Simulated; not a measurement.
# Al2F10Mn2, a composed functional +U: a self-consistent calculation at fixed positions

Program: an electronic-structure code (development build), plane waves with its own PAW datasets. The cell is a slab in vacuum. It was generated, and needn't be a real material.

## Input

Lengths are in Å, energies in eV and positions fractional. Keys for the starting density, mixing and convergence are left out.

```yaml
crystal:
  lattice:
    - [3.621981, 0.0, 0.0]
    - [1.832992, -5.013984, 0.0]
    - [0.0, 0.0, 25.78834192]
  atoms:
    - { symbol: Al, position: [0.217963, 0.594775, 0.42549297] }
    - { symbol: Al, position: [0.817086, 0.410702, 0.61569023] }
    - { symbol: F, position: [0.365053, 0.342835, 0.47854298] }
    - { symbol: F, position: [0.721296, 0.649573, 0.56506356] }
    - { symbol: F, position: [0.366758, 0.347584, 0.37371347] }
    - { symbol: F, position: [0.712468, 0.649981, 0.66869913] }
    - { symbol: F, position: [0.678982, 0.605907, 0.42675946] }
    - { symbol: F, position: [0.285872, 0.391419, 0.61621021] }
    - { symbol: F, position: [0.059447, 0.873192, 0.47851638] }
    - { symbol: F, position: [0.93084, 0.127336, 0.56417758] }
    - { symbol: F, position: [0.058405, 0.882263, 0.37220432] }
    - { symbol: F, position: [0.952139, 0.117202, 0.6703937] }
    - { symbol: Mn, position: [0.491322, 0.000572, 0.52043963], spin: 4.5 }
    - { symbol: Mn, position: [0.503533, 0.995072, 0.3296063], spin: -4.5 }
kpoints:
  mp_grid: { grid: [5, 4, 1], shift: [0.5, 0.5, 0.0] }
magnetization:
  spin_polarized: true
scf:
  occupations: { method: fermi_dirac }
hamiltonian:
  pseudopotentials: { kind: paw }
  xc:
    exchange: { pbe: { weight: 1.0, kappa: 1.15, mu: 0.2583 } }
    correlation: pbesol
  hubbard:
    projectors: all-electron-ortho-atomic
    sites: [{ species: Mn, l: d, u: 5.3, j: 0.69 }]
efield:
  axis: 3
  dipole_correction: true
basis:
  ecutwfc: 420
```

## Result

- Free energy: -17092.1567 eV per cell, -1220.8683 eV per atom (its zero depends on the PAW datasets)
- Energy extrapolated to zero smearing: -17092.1084 eV per cell
- Valence electrons: 106
- k-points at the start of the run: 10
- Spin: collinear
- Total spin moment of the cell: about -1.6 μB

Electrons near each atom are the smooth valence density's integral over a sphere (radii in Å: Al 1.40, F 0.96, Mn 1.40). The spheres may overlap, only waves up to 11 Å⁻¹ are summed, and the values aren't ionic charges. The spin moments are the program's own, from other spheres that don't overlap.

| Atom | Electrons | Spin moment, μB |
|---|---|---|
| Al 1 | 3.92 | 0.00 |
| Al 2 | 4.21 | 0.00 |
| F 3 | 6.77 | 0.02 |
| F 4 | 6.79 | 0.01 |
| F 5 | 6.77 | -0.04 |
| F 6 | 6.58 | -0.32 |
| F 7 | 6.84 | 0.00 |
| F 8 | 6.84 | 0.00 |
| F 9 | 6.76 | 0.03 |
| F 10 | 6.76 | 0.03 |
| F 11 | 6.74 | -0.06 |
| F 12 | 6.47 | -0.48 |
| Mn 13 | 13.88 | 4.19 |
| Mn 14 | 13.66 | -4.30 |

Long-wave Fourier components of the smooth valence density, as its integral over the cell times exp(-iG·r), in electrons:

| h k l | d, Å | Re | Im |
|---|---|---|---|
| 0 0 1 | 25.788 | -81.2 | -3.00 |
| 0 0 2 | 12.894 | 28.2 | 2.37 |
| 0 0 3 | 8.596 | 10.9 | 2.12 |
| 0 0 4 | 6.447 | -12.8 | -7.60 |
| 0 0 5 | 5.158 | -8.85 | 10.8 |
| 0 1 0 | 5.014 | 16.4 | 0.06 |
| 0 1 1 | 4.922 | -7.19 | -10.8 |
| 0 1 -1 | 4.922 | -14.8 | 10.2 |
| 0 1 2 | 4.673 | -4.57 | 9.54 |
| 0 1 -2 | 4.673 | 7.71 | -7.35 |
| 0 1 3 | 4.331 | 5.50 | 3.73 |
| 0 1 -3 | 4.331 | -7.03 | -7.93 |
| 0 0 6 | 4.298 | 23.7 | -9.97 |
| 0 1 4 | 3.958 | 7.53 | -17.4 |

This state isn't known to be the ground state.
